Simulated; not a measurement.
# HgSnCu2S4, a composed functional: a self-consistent calculation at fixed positions

Program: an electronic-structure code (development build), plane waves with its own PAW datasets. The cell matches entry 2312276 of the Crystallography Open Database, at 1.034 times its volume per atom.

## Input

Lengths are in Å, energies in eV and positions fractional. Keys for the starting density, mixing and convergence are left out.

```yaml
crystal:
  lattice:
    - [-2.82135304, 2.82135304, 5.49121725]
    - [2.82135304, -2.82135304, 5.49121725]
    - [2.82135304, 2.82135304, -5.49121725]
  atoms:
    - { symbol: Hg, position: [0.0, 0.0, 0.0] }
    - { symbol: Sn, position: [0.5, 0.5, 0.0] }
    - { symbol: Cu, position: [0.25, 0.75, 0.5] }
    - { symbol: Cu, position: [0.75, 0.25, 0.5] }
    - { symbol: S, position: [0.60342, 0.60342, 0.4804] }
    - { symbol: S, position: [0.39658, 0.87698, 0.0] }
    - { symbol: S, position: [0.12302, 0.12302, 0.5196] }
    - { symbol: S, position: [0.87698, 0.39658, 0.0] }
kpoints:
  mp_grid: { grid: [4, 4, 5], shift: [0.5, 0.5, 0.0] }
magnetization:
  spin_polarized: true
scf:
  occupations: { method: gaussian, width: 0.0147 }
hamiltonian:
  pseudopotentials: { kind: paw }
  xc: { exchange: { rpw86: 0.48, slater: 0.52 }, correlation: pbe }
basis:
  ecutwfc: 420
```

## Result

- Free energy: -36302.4969 eV per cell, -4537.8121 eV per atom (its zero depends on the PAW datasets)
- Energy extrapolated to zero smearing: -36302.4969 eV per cell
- Valence electrons: 96
- k-points at the start of the run: 26
- Spin: collinear, with every site's spin moment under 0.01 μB

Electrons near each atom are the smooth valence density's integral over a sphere (radii in Å: Hg 1.40, Sn 1.40, Cu 1.40, S 1.32). The spheres may overlap, only waves up to 11 Å⁻¹ are summed, and the values aren't ionic charges.

| Atom | Electrons |
|---|---|
| Hg 1 | 18.57 |
| Sn 2 | 12.34 |
| Cu 3 | 18.59 |
| Cu 4 | 18.59 |
| S 5 | 5.35 |
| S 6 | 5.35 |
| S 7 | 5.35 |
| S 8 | 5.35 |

Long-wave Fourier components of the smooth valence density, as its integral over the cell times exp(-iG·r), in electrons:

| h k l | d, Å | Re | Im |
|---|---|---|---|
| 1 1 -1 | 5.491 | -8.97 | 0.00 |
| 0 1 0 | 5.019 | 4.83 | 0.00 |
| 0 1 -1 | 5.019 | 4.83 | 0.00 |
| 1 0 0 | 5.019 | 4.83 | 0.00 |
| 1 0 -1 | 5.019 | 4.83 | 0.00 |
| 0 0 1 | 3.990 | -7.44 | 0.00 |
| 1 -1 0 | 3.990 | -7.44 | 0.00 |
| 0 2 -1 | 3.228 | 51.8 | 11.5 |
| 1 1 0 | 3.228 | 51.8 | -11.5 |
| 1 1 -2 | 3.228 | 51.8 | -11.5 |
| 2 0 -1 | 3.228 | 51.8 | 11.5 |
| 1 2 -2 | 3.071 | 5.08 | 0.00 |
| 1 2 -1 | 3.071 | 5.08 | 0.00 |
| 2 1 -2 | 3.071 | 5.08 | 0.00 |

This state isn't known to be the ground state.
